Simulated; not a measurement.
# AsO6MoBa2, PBE: a self-consistent calculation at fixed positions

Program: an electronic-structure code (development build), plane waves with its own PAW datasets. The cell is a known structure type with other elements put in, at an estimated volume. It was generated, and needn't be a real material.

## Input

Lengths are in Å, energies in eV and positions fractional. Keys for the starting density, mixing and convergence are left out.

```yaml
crystal:
  lattice:
    - [0.0, 4.172016, 4.172016]
    - [4.172016, 0.0, 4.172016]
    - [4.172016, 4.172016, 0.0]
  atoms:
    - { symbol: As, position: [0.0, 0.0, 0.0] }
    - { symbol: O, position: [0.7357, 0.2643, 0.2643] }
    - { symbol: O, position: [0.2643, 0.7357, 0.2643] }
    - { symbol: O, position: [0.2643, 0.7357, 0.7357] }
    - { symbol: O, position: [0.7357, 0.2643, 0.7357] }
    - { symbol: O, position: [0.2643, 0.2643, 0.7357] }
    - { symbol: O, position: [0.7357, 0.7357, 0.2643] }
    - { symbol: Mo, position: [0.5, 0.5, 0.5] }
    - { symbol: Ba, position: [0.25, 0.25, 0.25] }
    - { symbol: Ba, position: [0.75, 0.75, 0.75] }
kpoints:
  mp_grid: { grid: [4, 4, 4], shift: [0.0, 0.0, 0.0] }
magnetization:
  spin_polarized: false
scf:
  occupations: { method: fermi_dirac, width: 0.0101 }
  lower_state_search: "off"
hamiltonian:
  pseudopotentials: { kind: paw }
  xc: pbe
basis:
  ecutwfc: 420
```

## Result

- Free energy: -25121.8114 eV per cell, -2512.1811 eV per atom (its zero depends on the PAW datasets)
- Energy extrapolated to zero smearing: -25121.8091 eV per cell
- Valence electrons: 85
- k-points at the start of the run: 8
- Spin: not polarised

Electrons near each atom are the smooth valence density's integral over a sphere (radii in Å: As 1.40, O 0.95, Mo 1.40, Ba 1.40). The spheres may overlap, only waves up to 11 Å⁻¹ are summed, and the values aren't ionic charges.

| Atom | Electrons |
|---|---|
| As 1 | 13.74 |
| O 2 | 5.67 |
| O 3 | 5.67 |
| O 4 | 5.67 |
| O 5 | 5.67 |
| O 6 | 5.67 |
| O 7 | 5.67 |
| Mo 8 | 13.43 |
| Ba 9 | 7.36 |
| Ba 10 | 7.36 |

Long-wave Fourier components of the smooth valence density, as its integral over the cell times exp(-iG·r), in electrons:

| h k l | d, Å | Re | Im |
|---|---|---|---|
| 0 0 1 | 4.817 | -1.22 | 0.00 |
| 0 1 0 | 4.817 | -1.22 | 0.00 |
| 1 0 0 | 4.817 | -1.22 | 0.00 |
| 1 1 1 | 4.817 | -1.22 | 0.00 |
| 0 1 1 | 4.172 | 21.2 | 0.00 |
| 1 0 1 | 4.172 | 21.2 | 0.00 |
| 1 1 0 | 4.172 | 21.2 | 0.00 |
| 1 2 1 | 2.950 | 15.1 | 0.00 |
| 2 1 1 | 2.950 | 15.1 | 0.00 |
| 0 1 -1 | 2.950 | 15.1 | 0.00 |
| 1 0 -1 | 2.950 | 15.1 | 0.00 |
| 1 1 2 | 2.950 | 15.1 | 0.00 |
| 1 -1 0 | 2.950 | 15.1 | 0.00 |
| 0 1 2 | 2.516 | 3.28 | 0.00 |

This state isn't known to be the ground state.
